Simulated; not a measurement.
# Fe6K2Ti, BLYP: a self-consistent calculation at fixed positions

Program: an electronic-structure code (development build), plane waves with its own PAW datasets. The cell is disordered. It was generated, and needn't be a real material.

## Input

Lengths are in Å, energies in eV and positions fractional. Keys for the starting density, mixing and convergence are left out.

```yaml
crystal:
  lattice:
    - [5.189875, 0.775819, 0.191388]
    - [-0.154893, 5.360818, -0.285711]
    - [0.474892, -0.62743, 6.121148]
  atoms:
    - { symbol: Fe, position: [0.161187, 0.820186, 0.425231] }
    - { symbol: Fe, position: [0.65873, 0.203919, 0.140369] }
    - { symbol: Fe, position: [0.751612, 0.331639, 0.786057] }
    - { symbol: Fe, position: [0.796096, 0.670895, 0.102274] }
    - { symbol: Fe, position: [0.139275, 0.536477, 0.759784] }
    - { symbol: Fe, position: [0.717533, 0.016312, 0.46538] }
    - { symbol: K, position: [0.126057, 0.304893, 0.313857] }
    - { symbol: K, position: [0.344397, 0.00575, 0.825727] }
    - { symbol: Ti, position: [0.59105, 0.565418, 0.4791] }
kpoints:
  mp_grid: { grid: [4, 4, 3], shift: [0.0, 0.0, 0.5] }
magnetization:
  spin_polarized: false
scf:
  occupations: { method: fermi_dirac }
  lower_state_search: "off"
hamiltonian:
  pseudopotentials: { kind: paw }
  xc: blyp
basis:
  ecutwfc: 420
```

## Result

- Free energy: -32510.0998 eV per cell, -3612.2333 eV per atom (its zero depends on the PAW datasets)
- Energy extrapolated to zero smearing: -32509.6823 eV per cell
- Valence electrons: 126
- k-points at the start of the run: 26
- Spin: not polarised

Electrons near each atom are the smooth valence density's integral over a sphere (radii in Å: Fe 1.40, K 1.40, Ti 1.40). The spheres may overlap, only waves up to 11 Å⁻¹ are summed, and the values aren't ionic charges.

| Atom | Electrons |
|---|---|
| Fe 1 | 15.40 |
| Fe 2 | 15.55 |
| Fe 3 | 15.63 |
| Fe 4 | 15.38 |
| Fe 5 | 15.35 |
| Fe 6 | 15.66 |
| K 7 | 8.12 |
| K 8 | 8.05 |
| Ti 9 | 10.91 |

Long-wave Fourier components of the smooth valence density, as its integral over the cell times exp(-iG·r), in electrons:

| h k l | d, Å | Re | Im |
|---|---|---|---|
| 0 0 1 | 6.053 | -11.9 | -2.61 |
| 0 1 0 | 5.256 | -7.75 | -1.93 |
| 1 0 0 | 5.179 | 2.93 | 25.0 |
| 0 1 -1 | 4.351 | -16.8 | 3.11 |
| 1 0 1 | 4.186 | 11.9 | 14.6 |
| 1 1 0 | 3.965 | 8.44 | 12.0 |
| 1 0 -1 | 3.724 | -12.4 | 8.05 |
| 0 1 1 | 3.672 | -5.18 | -25.9 |
| 1 -1 0 | 3.463 | -26.8 | -10.3 |
| 1 1 -1 | 3.376 | -20.9 | -6.37 |
| 1 -1 1 | 3.288 | -6.83 | -32.8 |
| 1 1 1 | 3.261 | -10.8 | -2.79 |
| 0 0 2 | 3.027 | -2.93 | 7.91 |
| 0 1 -2 | 2.840 | 20.7 | 14.0 |

This state isn't known to be the ground state.
